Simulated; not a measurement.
# O8Li4Cr4, revPBE: a self-consistent calculation at fixed positions

Program: an electronic-structure code (development build), plane waves with its own PAW datasets. The cell is a slab in vacuum. It was generated, and needn't be a real material.

## Input

Lengths are in Å, energies in eV and positions fractional. Keys for the starting density, mixing and convergence are left out.

```yaml
crystal:
  lattice:
    - [2.94348, 0.0, 0.0]
    - [-1.555246, 4.875223, 0.0]
    - [0.0, 0.0, 26.59239604]
  atoms:
    - { symbol: O, position: [0.631803, 0.61724, 0.40069442] }
    - { symbol: O, position: [0.103758, 0.53894, 0.48238214] }
    - { symbol: O, position: [0.49231, 0.488927, 0.58700545] }
    - { symbol: O, position: [0.982706, 0.39484, 0.68035976] }
    - { symbol: O, position: [0.836796, 0.160448, 0.33851094] }
    - { symbol: O, position: [0.495179, 0.154843, 0.44117743] }
    - { symbol: O, position: [0.720635, 0.058845, 0.53512898] }
    - { symbol: O, position: [0.246521, 0.001303, 0.62366903] }
    - { symbol: Li, position: [0.324693, 0.900228, 0.37492991] }
    - { symbol: Li, position: [0.680327, 0.840864, 0.4582365] }
    - { symbol: Li, position: [0.115081, 0.741599, 0.56007238] }
    - { symbol: Li, position: [0.63326, 0.719604, 0.6467334] }
    - { symbol: Cr, position: [0.56341, 0.439471, 0.31964025], spin: 3.0 }
    - { symbol: Cr, position: [0.95645, 0.411141, 0.41506633], spin: 3.0 }
    - { symbol: Cr, position: [0.38838, 0.343008, 0.50594004], spin: 3.0 }
    - { symbol: Cr, position: [0.809788, 0.232573, 0.59669447], spin: 3.0 }
kpoints:
  mp_grid: { grid: [6, 4, 1], shift: [0.5, 0.0, 0.0] }
magnetization:
  spin_polarized: true
scf:
  occupations: { method: cold, width: 0.228 }
hamiltonian:
  pseudopotentials: { kind: paw }
  xc: revpbe
efield:
  axis: 3
  dipole_correction: true
basis:
  ecutwfc: 420
```

## Result

- Free energy: -18895.8075 eV per cell, -1180.9880 eV per atom (its zero depends on the PAW datasets)
- Energy extrapolated to zero smearing: -18895.8116 eV per cell
- Valence electrons: 116
- k-points at the start of the run: 12
- Spin: collinear
- Total spin moment of the cell: about 3.5 μB

Electrons near each atom are the smooth valence density's integral over a sphere (radii in Å: O 0.95, Li 1.40, Cr 1.40). The spheres may overlap, only waves up to 11 Å⁻¹ are summed, and the values aren't ionic charges. The spin moments are the program's own, from other spheres that don't overlap.

| Atom | Electrons | Spin moment, μB |
|---|---|---|
| O 1 | 5.89 | -0.03 |
| O 2 | 5.96 | 0.03 |
| O 3 | 5.75 | -0.01 |
| O 4 | 5.26 | 1.05 |
| O 5 | 5.62 | 0.04 |
| O 6 | 5.82 | -0.03 |
| O 7 | 5.72 | -0.02 |
| O 8 | 5.66 | 0.04 |
| Li 9 | 3.27 | 0.01 |
| Li 10 | 3.67 | 0.00 |
| Li 11 | 3.33 | 0.00 |
| Li 12 | 3.10 | 0.00 |
| Cr 13 | 13.22 | 2.91 |
| Cr 14 | 15.31 | -1.72 |
| Cr 15 | 14.59 | 1.79 |
| Cr 16 | 14.42 | -1.84 |

Long-wave Fourier components of the smooth valence density, as the integral over the cell of the density times exp(-iG·r), in electrons:

| h k l | d, Å | Re | Im |
|---|---|---|---|
| 0 0 1 | 26.592 | -89.9 | -7.96 |
| 0 0 2 | 13.296 | 33.7 | 6.18 |
| 0 0 3 | 8.864 | 9.66 | 2.86 |
| 0 0 4 | 6.648 | -18.1 | -7.57 |
| 0 0 5 | 5.319 | 5.64 | 1.39 |
| 0 1 0 | 4.875 | -25.7 | -33.8 |
| 0 1 1 | 4.795 | 17.0 | 36.7 |
| 0 1 -1 | 4.795 | 18.7 | 15.1 |
| 0 1 2 | 4.577 | -4.77 | -23.7 |
| 0 1 -2 | 4.577 | -1.44 | 4.70 |
| 0 0 6 | 4.432 | 2.02 | 9.39 |
| 0 1 3 | 4.272 | 3.16 | 8.69 |
| 0 1 -3 | 4.272 | -9.67 | -11.5 |
| 0 1 4 | 3.931 | -10.5 | -3.06 |

This state isn't known to be the ground state.
